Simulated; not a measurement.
# F6CoSn, PBE +U: a self-consistent calculation at fixed positions

Program: an electronic-structure code (development build), plane waves with its own PAW datasets. The cell is a slab in vacuum. It was generated, and needn't be a real material.

## Input

Lengths are in Å, energies in eV and positions fractional. Keys for the starting density, mixing and convergence are left out.

```yaml
crystal:
  lattice:
    - [5.378097, 0.0, 0.0]
    - [-2.698482, 4.898299, 0.0]
    - [0.0, 0.0, 20.30082903]
  atoms:
    - { symbol: F, position: [0.836833, 0.212874, 0.41870211] }
    - { symbol: F, position: [0.679365, 0.048746, 0.55155349] }
    - { symbol: F, position: [0.198751, 0.111964, 0.51108203] }
    - { symbol: F, position: [0.290692, 0.714524, 0.44457461] }
    - { symbol: F, position: [0.824119, 0.550101, 0.54582577] }
    - { symbol: F, position: [0.28594, 0.45771, 0.58129789] }
    - { symbol: Co, position: [0.570394, 0.460984, 0.44048075] }
    - { symbol: Sn, position: [0.252197, 0.842413, 0.53818373] }
kpoints:
  mp_grid: { grid: [4, 4, 1], shift: [0.5, 0.5, 0.0] }
magnetization:
  spin_polarized: true
scf:
  occupations: { method: fermi_dirac }
hamiltonian:
  pseudopotentials: { kind: paw }
  xc: pbe
  hubbard:
    projectors: all-electron-ortho-atomic
    sites: [{ species: Co, l: d, u_eff: 6.33 }]
efield:
  axis: 3
  dipole_correction: true
  amplitude: -0.285
basis:
  ecutwfc: 420
```

## Result

- Free energy: -15992.9604 eV per cell, -1999.1200 eV per atom (its zero depends on the PAW datasets)
- Energy extrapolated to zero smearing: -15992.9581 eV per cell
- Valence electrons: 73
- k-points at the start of the run: 8
- Spin: collinear
- Total spin moment of the cell: about 3.0 μB

Electrons near each atom are the smooth valence density's integral over a sphere (radii in Å: F 0.96, Co 1.39, Sn 1.40). The spheres may overlap, only waves up to 11 Å⁻¹ are summed, and the values aren't ionic charges. The spin moments are the program's own, from other spheres that don't overlap.

| Atom | Electrons | Spin moment, μB |
|---|---|---|
| F 1 | 6.54 | -0.04 |
| F 2 | 6.62 | 0.00 |
| F 3 | 6.80 | 0.01 |
| F 4 | 6.65 | 0.00 |
| F 5 | 6.61 | 0.01 |
| F 6 | 6.56 | 0.00 |
| Co 7 | 15.18 | 2.84 |
| Sn 8 | 12.69 | 0.00 |

Eigenvalues of the Hubbard occupation matrices (spin up; spin down):

- Co 7 3d: 1.00 1.00 1.00 1.00 1.00; 0.01 0.02 0.05 1.00 1.00

Long-wave Fourier components of the smooth valence density, as the integral over the cell of the density times exp(-iG·r), in electrons:

| h k l | d, Å | Re | Im |
|---|---|---|---|
| 0 0 1 | 20.301 | -68.0 | -0.47 |
| 0 0 2 | 10.150 | 54.0 | 0.49 |
| 0 0 3 | 6.767 | -34.3 | 0.26 |
| 0 0 4 | 5.075 | 13.2 | -1.88 |
| 0 1 0 | 4.898 | -9.48 | -0.61 |
| 0 1 1 | 4.762 | 4.89 | 3.49 |
| 0 1 -1 | 4.762 | 11.2 | -3.59 |
| 1 -1 0 | 4.718 | -5.20 | -6.09 |
| 1 0 0 | 4.711 | -10.6 | -5.64 |
| 1 -1 1 | 4.596 | 3.76 | 5.26 |
| 1 -1 -1 | 4.596 | 5.82 | 8.28 |
| 1 0 1 | 4.589 | 15.0 | 8.61 |
| 1 0 -1 | 4.589 | 4.53 | 2.92 |
| 0 1 2 | 4.412 | 1.47 | -5.33 |

This state isn't known to be the ground state.
